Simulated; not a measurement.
# KH3, r2SCAN: a self-consistent calculation at fixed positions

Program: an electronic-structure code (development build), plane waves with its own PAW datasets. The system is an isolated atom, molecule or cluster in a periodic box.

## Input

Lengths are in Å, energies in eV and positions fractional. Keys for the starting density, mixing and convergence are left out.

```yaml
crystal:
  lattice:
    - [9.111782, 0.0, 0.0]
    - [0.0, 11.408527, 0.0]
    - [0.0, 0.0, 11.436898]
  atoms:
    - { symbol: K, position: [0.496922467, 0.489440153, 0.536800264] }
    - { symbol: H, position: [0.56680433, 0.654014522, 0.604730645] }
    - { symbol: H, position: [0.43319567, 0.345985478, 0.654872786] }
    - { symbol: H, position: [0.486537502, 0.460112484, 0.345127214] }
kpoints:
  mp_grid: { grid: [1, 1, 1], shift: [0.0, 0.0, 0.0] }
magnetization:
  spin_polarized: false
scf:
  occupations: { method: gaussian, width: 0.1264 }
  lower_state_search: "off"
hamiltonian:
  pseudopotentials: { kind: paw }
  xc: r2scan
basis:
  ecutwfc: 500
```

## Result

- Free energy: -1583.3998 eV per cell, -395.8499 eV per atom (its zero depends on the PAW datasets)
- Energy extrapolated to zero smearing: -1583.3286 eV per cell
- Valence electrons: 12
- k-points at the start of the run: 1
- Spin: not polarised

Electrons near each atom are the smooth valence density's integral over a sphere (radii in Å: K 1.40, H 0.66). The spheres may overlap, only waves up to 11 Å⁻¹ are summed, and the values aren't ionic charges.

| Atom | Electrons |
|---|---|
| K 1 | 7.89 |
| H 2 | 0.52 |
| H 3 | 0.51 |
| H 4 | 0.51 |

Long-wave Fourier components of the smooth valence density, as its integral over the cell times exp(-iG·r), in electrons:

| h k l | d, Å | Re | Im |
|---|---|---|---|
| 0 0 1 | 11.437 | -10.0 | 2.55 |
| 0 1 0 | 11.409 | -10.4 | -0.82 |
| 1 0 0 | 9.112 | -11.1 | -0.25 |
| 0 1 1 | 8.077 | 9.01 | -1.33 |
| 0 1 -1 | 8.077 | 8.85 | 2.21 |
| 1 0 1 | 7.127 | 9.36 | -2.17 |
| 1 0 -1 | 7.127 | 9.26 | 2.36 |
| 1 1 0 | 7.120 | 8.93 | 1.00 |
| 1 -1 0 | 7.120 | 10.5 | -0.53 |
| 1 1 1 | 6.044 | -7.92 | 0.56 |
| 1 1 -1 | 6.044 | -7.77 | -1.68 |
| 1 -1 1 | 6.044 | -8.83 | 2.41 |
| 1 -1 -1 | 6.044 | -8.93 | -1.79 |
| 0 0 2 | 5.718 | 5.90 | -4.17 |

This state isn't known to be the ground state.
